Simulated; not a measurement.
# GaCo2Ti, PBE +U: a self-consistent calculation at fixed positions

Program: an electronic-structure code (development build), plane waves with its own PAW datasets. The cell is a crystal's, with a point defect. It was generated, and needn't be a real material.

## Input

Lengths are in Å, energies in eV and positions fractional. Keys for the starting density, mixing and convergence are left out.

```yaml
crystal:
  lattice:
    - [-0.074833, 2.882829, 2.848649]
    - [2.885806, -0.072226, 2.846042]
    - [2.838527, 2.832943, -0.024947]
  atoms:
    - { symbol: Ga, position: [0.00783, 0.997172, 0.989949] }
    - { symbol: Co, position: [0.514502, 0.499895, 0.489818] }
    - { symbol: Ti, position: [0.258896, 0.264155, 0.239084] }
    - { symbol: Co, position: [0.744433, 0.764642, 0.763758] }
kpoints:
  mp_grid: { grid: [5, 5, 5], shift: [0.0, 0.5, 0.5] }
magnetization:
  spin_polarized: true
  magnetic_field: -295.53
scf:
  occupations: { method: fermi_dirac }
hamiltonian:
  pseudopotentials: { kind: paw }
  xc: pbe
  hubbard:
    projectors: all-electron-ortho-atomic
    sites:
      - { species: Co, l: d, u_eff: 4.81 }
      - { species: Ti, l: d, u_eff: 6.07 }
basis:
  ecutwfc: 420
```

## Result

- Free energy: -16524.6564 eV per cell, -4131.1641 eV per atom (its zero depends on the PAW datasets)
- Energy extrapolated to zero smearing: -16524.6349 eV per cell
- Valence electrons: 59
- k-points at the start of the run: 63
- Spin: collinear
- Total spin moment of the cell: about -5.0 μB

Electrons near each atom are the smooth valence density's integral over a sphere (radii in Å: Ga 1.40, Co 1.39, Ti 1.40). The spheres may overlap, only waves up to 11 Å⁻¹ are summed, and the values aren't ionic charges. The spin moments are the program's own, from other spheres that don't overlap.

| Atom | Electrons | Spin moment, μB |
|---|---|---|
| Ga 1 | 12.74 | 0.04 |
| Co 2 | 16.93 | -1.78 |
| Ti 3 | 11.34 | -1.18 |
| Co 4 | 16.99 | -1.78 |

Long-wave Fourier components of the smooth valence density, as the integral over the cell of the density times exp(-iG·r), in electrons:

| h k l | d, Å | Re | Im |
|---|---|---|---|
| 1 0 0 | 3.378 | -4.51 | 6.11 |
| 0 1 0 | 3.374 | -3.12 | 5.50 |
| 0 0 1 | 3.303 | -1.90 | 5.09 |
| 1 1 1 | 3.264 | -4.88 | -4.57 |
| 0 1 1 | 2.897 | 1.99 | 3.88 |
| 1 0 1 | 2.892 | 1.86 | 0.33 |
| 1 1 0 | 2.860 | 1.87 | 0.32 |
| 1 -1 0 | 2.091 | 32.1 | 0.04 |
| 1 0 -1 | 2.045 | 31.3 | -1.74 |
| 0 1 -1 | 2.042 | 31.4 | -1.77 |
| 1 2 1 | 2.025 | 30.9 | -2.97 |
| 2 1 1 | 2.025 | 31.1 | -2.96 |
| 1 1 2 | 2.005 | 30.6 | -1.20 |
| 1 -1 -1 | 1.769 | -0.33 | -3.78 |

This state isn't known to be the ground state.
